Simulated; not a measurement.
# HoAu3B2, PBE: a self-consistent calculation at fixed positions

Program: an electronic-structure code (development build), plane waves with its own PAW datasets. The cell is a known structure type with other elements put in, then strained and with its atoms displaced. It was generated, and needn't be a real material.

## Input

Lengths are in Å, energies in eV and positions fractional. Keys for the starting density, mixing and convergence are left out.

```yaml
crystal:
  lattice:
    - [5.791115, -0.017711, -0.002572]
    - [-2.910896, 4.981699, 0.069869]
    - [-0.001412, 0.043473, 3.159013]
  atoms:
    - { symbol: Ho, position: [0.015672, 0.020838, 0.984352] }
    - { symbol: Au, position: [0.505383, 0.001599, 0.503251] }
    - { symbol: Au, position: [0.506036, 0.513386, 0.506985] }
    - { symbol: Au, position: [0.984163, 0.464169, 0.500326] }
    - { symbol: B, position: [0.331646, 0.666386, 0.953149] }
    - { symbol: B, position: [0.667574, 0.330697, 0.973186] }
kpoints:
  mp_grid: { grid: [4, 4, 6], shift: [0.0, 0.0, 0.0] }
magnetization:
  spin_polarized: false
scf:
  occupations: { method: fermi_dirac }
  lower_state_search: "off"
hamiltonian:
  pseudopotentials: { kind: paw }
  xc: pbe
basis:
  ecutwfc: 420
```

## Result

- Free energy: -51075.6265 eV per cell, -8512.6044 eV per atom (its zero depends on the PAW datasets)
- Energy extrapolated to zero smearing: -51075.2538 eV per cell
- Valence electrons: 84
- k-points at the start of the run: 52
- Spin: not polarised

Electrons near each atom are the smooth valence density's integral over a sphere (radii in Å: Ho 1.40, Au 1.40, B 1.15). The spheres may overlap, only waves up to 11 Å⁻¹ are summed, and the values aren't ionic charges.

| Atom | Electrons |
|---|---|
| Ho 1 | 18.99 |
| Au 2 | 18.18 |
| Au 3 | 18.12 |
| Au 4 | 18.17 |
| B 5 | 2.84 |
| B 6 | 2.88 |

Long-wave Fourier components of the smooth valence density, as its integral over the cell times exp(-iG·r), in electrons:

| h k l | d, Å | Re | Im |
|---|---|---|---|
| 1 -1 0 | 5.018 | -0.50 | 3.68 |
| 1 0 0 | 4.991 | -0.66 | 0.97 |
| 0 1 0 | 4.971 | -0.21 | -4.65 |
| 0 0 1 | 3.158 | -19.8 | 2.93 |
| 2 -1 0 | 2.896 | 4.32 | -1.31 |
| 1 -2 0 | 2.884 | 3.57 | -3.06 |
| 1 1 0 | 2.869 | 4.49 | -7.45 |
| 0 1 1 | 2.700 | 21.6 | 0.58 |
| 1 -1 -1 | 2.691 | 22.0 | -2.86 |
| 1 0 1 | 2.685 | 22.1 | -2.69 |
| 1 -1 1 | 2.655 | 21.4 | -0.48 |
| 1 0 -1 | 2.653 | 21.4 | -3.27 |
| 0 1 -1 | 2.633 | 21.1 | -0.79 |
| 2 -2 0 | 2.509 | 39.7 | -1.17 |

This state isn't known to be the ground state.
